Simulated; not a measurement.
# O8Ga2Si2, revPBE: a self-consistent calculation at fixed positions

Program: an electronic-structure code (development build), plane waves with its own PAW datasets. The cell is a known structure type with other elements put in, at an estimated volume. It was generated, and needn't be a real material.

## Input

Lengths are in Å, energies in eV and positions fractional. Keys for the starting density, mixing and convergence are left out.

```yaml
crystal:
  lattice:
    - [3.457124, 3.444656, 0.0]
    - [3.457124, -3.444656, 0.0]
    - [0.0, 0.0, -6.805205]
  atoms:
    - { symbol: O, position: [0.228, 0.176, 0.813] }
    - { symbol: O, position: [0.772, 0.824, 0.313] }
    - { symbol: O, position: [0.176, 0.228, 0.187] }
    - { symbol: O, position: [0.824, 0.772, 0.687] }
    - { symbol: O, position: [0.612, 0.27, 0.031] }
    - { symbol: O, position: [0.388, 0.73, 0.531] }
    - { symbol: O, position: [0.27, 0.612, 0.969] }
    - { symbol: O, position: [0.73, 0.388, 0.469] }
    - { symbol: Ga, position: [0.186, 0.814, 0.75] }
    - { symbol: Ga, position: [0.814, 0.186, 0.25] }
    - { symbol: Si, position: [0.316, 0.316, 0.0] }
    - { symbol: Si, position: [0.684, 0.684, 0.5] }
kpoints:
  mp_grid: { grid: [4, 4, 3], shift: [0.5, 0.5, 0.5] }
magnetization:
  spin_polarized: false
scf:
  occupations: { method: fermi_dirac }
  lower_state_search: "off"
hamiltonian:
  pseudopotentials: { kind: paw }
  xc: revpbe
basis:
  ecutwfc: 420
```

## Result

- Free energy: -13398.4871 eV per cell, -1116.5406 eV per atom (its zero depends on the PAW datasets)
- Energy extrapolated to zero smearing: -13398.3080 eV per cell
- Valence electrons: 82
- k-points at the start of the run: 12
- Spin: not polarised

Electrons near each atom are the smooth valence density's integral over a sphere (radii in Å: O 0.95, Ga 1.40, Si 1.40). The spheres may overlap, only waves up to 11 Å⁻¹ are summed, and the values aren't ionic charges.

| Atom | Electrons |
|---|---|
| O 1 | 5.91 |
| O 2 | 5.91 |
| O 3 | 5.91 |
| O 4 | 5.91 |
| O 5 | 5.93 |
| O 6 | 5.93 |
| O 7 | 5.93 |
| O 8 | 5.93 |
| Ga 9 | 13.35 |
| Ga 10 | 13.35 |
| Si 11 | 10.09 |
| Si 12 | 10.09 |

Long-wave Fourier components of the smooth valence density, as its integral over the cell times exp(-iG·r), in electrons:

| h k l | d, Å | Re | Im |
|---|---|---|---|
| 0 1 0 | 4.880 | 3.35 | 0.00 |
| 1 0 0 | 4.880 | 3.35 | 0.00 |
| 0 1 1 | 3.966 | -22.7 | -14.1 |
| 0 1 -1 | 3.966 | 22.7 | -14.1 |
| 1 0 1 | 3.966 | 22.7 | -14.1 |
| 1 0 -1 | 3.966 | -22.7 | -14.1 |
| 1 1 0 | 3.457 | 15.5 | 0.00 |
| 1 -1 0 | 3.445 | -2.74 | 0.00 |
| 0 0 2 | 3.403 | -12.1 | 0.00 |
| 1 1 1 | 3.082 | 0.00 | 9.66 |
| 1 1 -1 | 3.082 | 0.00 | 9.66 |
| 1 -1 1 | 3.073 | 15.5 | 0.00 |
| 1 -1 -1 | 3.073 | -15.5 | 0.00 |
| 0 1 2 | 2.791 | -18.1 | -0.19 |

This state isn't known to be the ground state.
